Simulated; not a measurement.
# MoSe2Rh2Li2F4, r2SCAN: a self-consistent calculation at fixed positions

Program: an electronic-structure code (development build), plane waves with its own PAW datasets. The cell is a stack of two films. It was generated, and needn't be a real material.

## Input

Lengths are in Å, energies in eV and positions fractional. Keys for the starting density, mixing and convergence are left out.

```yaml
crystal:
  lattice:
    - [6.164522, -0.088148, -0.054446]
    - [0.434593, -3.2326, 0.000572]
    - [-0.062275, -0.009329, 6.950416]
  atoms:
    - { symbol: Mo, position: [0.573898, 0.906152, 0.135764], spin: 2.0 }
    - { symbol: Se, position: [0.308461, 0.537981, 0.231952] }
    - { symbol: Se, position: [0.809908, 0.259089, 0.299695] }
    - { symbol: Rh, position: [0.114097, 0.746415, 0.529828], spin: 1.0 }
    - { symbol: Rh, position: [0.864516, 0.342506, 0.869887], spin: -1.0 }
    - { symbol: Li, position: [0.610211, 0.808352, 0.557392] }
    - { symbol: Li, position: [0.358412, 0.279537, 0.833256] }
    - { symbol: F, position: [0.850212, 0.302299, 0.534837] }
    - { symbol: F, position: [0.600949, 0.767499, 0.828419] }
    - { symbol: F, position: [0.341113, 0.276514, 0.552138] }
    - { symbol: F, position: [0.096068, 0.799315, 0.834353] }
kpoints:
  mp_grid: { grid: [3, 6, 3], shift: [0.0, 0.5, 0.0] }
magnetization:
  spin_polarized: true
scf:
  occupations: { method: methfessel_paxton, width: 0.0638 }
hamiltonian:
  pseudopotentials: { kind: paw }
  xc: r2scan
basis:
  ecutwfc: 500
```

## Result

- Free energy: -32398.5335 eV per cell, -2945.3212 eV per atom (its zero depends on the PAW datasets)
- Energy extrapolated to zero smearing: -32398.5336 eV per cell
- Valence electrons: 114
- k-points at the start of the run: 27
- Spin: collinear
- Total spin moment of the cell: about 0.1 μB

Electrons near each atom are the smooth valence density's integral over a sphere (radii in Å: Mo 1.40, Se 1.40, Rh 1.40, Li 1.40, F 0.96). The spheres may overlap, only waves up to 11 Å⁻¹ are summed, and the values aren't ionic charges. The spin moments are the program's own, from other spheres that don't overlap.

| Atom | Electrons | Spin moment, μB |
|---|---|---|
| Mo 1 | 13.04 | -0.08 |
| Se 2 | 15.43 | 0.03 |
| Se 3 | 16.28 | 0.00 |
| Rh 4 | 16.39 | 1.10 |
| Rh 5 | 16.19 | -1.03 |
| Li 6 | 3.23 | 0.00 |
| Li 7 | 3.06 | 0.00 |
| F 8 | 6.95 | 0.03 |
| F 9 | 6.81 | -0.04 |
| F 10 | 6.83 | 0.09 |
| F 11 | 6.77 | -0.02 |

Long-wave Fourier components of the smooth valence density, as its integral over the cell times exp(-iG·r), in electrons:

| h k l | d, Å | Re | Im |
|---|---|---|---|
| 0 0 1 | 6.950 | -6.65 | -5.55 |
| 1 0 0 | 6.097 | 7.60 | 6.18 |
| 1 0 -1 | 4.625 | -9.95 | -1.95 |
| 1 0 1 | 4.543 | -12.7 | 25.3 |
| 0 0 2 | 3.475 | -7.97 | 7.22 |
| 0 1 0 | 3.226 | -11.3 | -2.10 |
| 2 0 0 | 3.049 | -11.7 | 8.35 |
| 1 1 0 | 3.043 | 15.1 | 0.52 |
| 1 0 -2 | 3.043 | 23.5 | -19.4 |
| 1 0 2 | 2.996 | -5.34 | 10.4 |
| 0 1 1 | 2.929 | -3.17 | 5.38 |
| 0 1 -1 | 2.923 | 7.40 | -0.75 |
| 2 0 -1 | 2.810 | -2.27 | -12.5 |
| 1 1 -1 | 2.794 | -18.0 | -2.59 |

This state isn't known to be the ground state.
